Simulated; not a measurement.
# Ni2Hg2, a composed functional: a self-consistent calculation at fixed positions

Program: an electronic-structure code (development build), plane waves with its own PAW datasets. The cell is strained, with displaced atoms. It was generated, and needn't be a real material.

## Input

Lengths are in Å, energies in eV and positions fractional. Keys for the starting density, mixing and convergence are left out.

```yaml
crystal:
  lattice:
    - [4.161833, 0.001324, 4.1e-05]
    - [0.001324, 4.157173, -0.000484]
    - [3.1e-05, -0.00036, 3.095176]
  atoms:
    - { symbol: Ni, position: [0.973324, 0.523546, 0.471383] }
    - { symbol: Ni, position: [0.52218, 0.017901, 0.458667] }
    - { symbol: Hg, position: [0.01742, 0.023388, 0.991392] }
    - { symbol: Hg, position: [0.5231, 0.495122, 0.029877] }
kpoints:
  mp_grid: { grid: [3, 3, 4], shift: [0, 0, 0] }
magnetization:
  spin_polarized: false
scf:
  occupations: { method: gaussian, width: 0.2797 }
hamiltonian:
  pseudopotentials: { kind: paw }
  xc:
    exchange: pbe
    correlation: pbe
    exx: { coeff: 0.13, omega: 0.203 }
basis:
  ecutwfc: 420
```

## Result

The hybrid ran on the mesh above. Its free energy and density were then corrected to a 4×4×6 mesh, by adding the change that a PBE run showed between the two meshes.

- Free energy: -39305.7201 eV per cell, -9826.4300 eV per atom (its zero depends on the PAW datasets)
- Valence electrons: 76
- k-points at the start of the run: 19
- Spin: not polarised

Electrons near each atom are the smooth valence density's integral over a sphere (radii in Å: Ni 1.38, Hg 1.40). The spheres may overlap, only waves up to 11 Å⁻¹ are summed, and the values aren't ionic charges.

| Atom | Electrons |
|---|---|
| Ni 1 | 18.02 |
| Ni 2 | 17.99 |
| Hg 3 | 19.05 |
| Hg 4 | 19.07 |

Long-wave Fourier components of the smooth valence density, as its integral over the cell times exp(-iG·r), in electrons:

| h k l | d, Å | Re | Im |
|---|---|---|---|
| 1 0 0 | 4.162 | 0.00 | 5.28 |
| 0 1 0 | 4.157 | -0.09 | -2.18 |
| 0 0 1 | 3.095 | -1.73 | -7.79 |
| 1 1 0 | 2.942 | -2.61 | -1.41 |
| 1 -1 0 | 2.940 | -2.09 | -5.55 |
| 1 0 1 | 2.484 | 1.21 | 0.09 |
| 1 0 -1 | 2.484 | -1.10 | -6.79 |
| 0 1 -1 | 2.483 | 0.23 | -3.80 |
| 0 1 1 | 2.482 | 0.21 | -0.75 |
| 1 1 -1 | 2.133 | 37.2 | -9.18 |
| 1 1 1 | 2.132 | 38.4 | -1.95 |
| 1 -1 1 | 2.132 | 37.0 | 5.59 |
| 1 -1 -1 | 2.132 | 38.7 | -1.68 |
| 2 0 0 | 2.081 | 36.6 | -3.54 |

This state isn't known to be the ground state.
